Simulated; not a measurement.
# Cs2HoCd2Te6, PBE: a self-consistent calculation at fixed positions

Program: an electronic-structure code (development build), plane waves with its own PAW datasets. The cell is a crystal's, with a point defect. It was generated, and needn't be a real material.

## Input

Lengths are in Å, energies in eV and positions fractional. Keys for the starting density, mixing and convergence are left out.

```yaml
crystal:
  lattice:
    - [4.384523, 0.010559, -0.003664]
    - [2.172429, -8.161689, 0.016172]
    - [0.009606, 0.025131, -11.528266]
  atoms:
    - { symbol: Cs, position: [0.24575, 0.500528, 0.748945] }
    - { symbol: Cs, position: [0.754077, 0.492882, 0.253425] }
    - { symbol: Ho, position: [0.494137, 0.99504, 0.502803] }
    - { symbol: Cd, position: [0.038205, 0.927837, 0.250985] }
    - { symbol: Cd, position: [0.955405, 0.080983, 0.751496] }
    - { symbol: Te, position: [0.117734, 0.754351, 0.451407] }
    - { symbol: Te, position: [0.868359, 0.252098, 0.956624] }
    - { symbol: Te, position: [0.876898, 0.252896, 0.553508] }
    - { symbol: Te, position: [0.116726, 0.754189, 0.039144] }
    - { symbol: Te, position: [0.433984, 0.124902, 0.245297] }
    - { symbol: Te, position: [0.571776, 0.878045, 0.747807] }
kpoints:
  mp_grid: { grid: [4, 3, 2], shift: [0.5, 0.0, 0.0] }
magnetization:
  spin_polarized: false
scf:
  occupations: { method: fermi_dirac }
  lower_state_search: "off"
hamiltonian:
  pseudopotentials: { kind: paw }
  xc: pbe
basis:
  ecutwfc: 420
```

## Result

- Free energy: -81053.4972 eV per cell, -7368.4997 eV per atom (its zero depends on the PAW datasets)
- Energy extrapolated to zero smearing: -81053.0275 eV per cell
- Valence electrons: 175
- k-points at the start of the run: 12
- Spin: not polarised

Electrons near each atom are the smooth valence density's integral over a sphere (radii in Å: Cs 1.40, Ho 1.40, Cd 1.40, Te 1.40). The spheres may overlap, only waves up to 11 Å⁻¹ are summed, and the values aren't ionic charges.

| Atom | Electrons |
|---|---|
| Cs 1 | 6.70 |
| Cs 2 | 6.70 |
| Ho 3 | 18.93 |
| Cd 4 | 18.86 |
| Cd 5 | 18.88 |
| Te 6 | 14.21 |
| Te 7 | 13.98 |
| Te 8 | 14.19 |
| Te 9 | 13.95 |
| Te 10 | 14.16 |
| Te 11 | 14.17 |

Long-wave Fourier components of the smooth valence density, as its integral over the cell times exp(-iG·r), in electrons:

| h k l | d, Å | Re | Im |
|---|---|---|---|
| 0 0 1 | 11.528 | -19.5 | 1.21 |
| 0 1 0 | 8.167 | 59.0 | -0.84 |
| 0 1 -1 | 6.678 | -31.1 | -0.87 |
| 0 1 1 | 6.650 | -5.40 | -1.49 |
| 0 0 2 | 5.764 | -11.6 | -1.12 |
| 0 1 -2 | 4.719 | -16.5 | 3.51 |
| 0 1 2 | 4.700 | -22.1 | 1.53 |
| 1 0 0 | 4.240 | 27.6 | 1.50 |
| 1 1 0 | 4.229 | 25.9 | -0.38 |
| 0 2 0 | 4.083 | -2.79 | 2.39 |
| 1 0 1 | 3.983 | -2.13 | 0.77 |
| 1 0 -1 | 3.976 | 33.2 | 0.96 |
| 1 1 1 | 3.971 | 31.2 | 1.53 |
| 1 1 -1 | 3.970 | 1.42 | 1.98 |

This state isn't known to be the ground state.
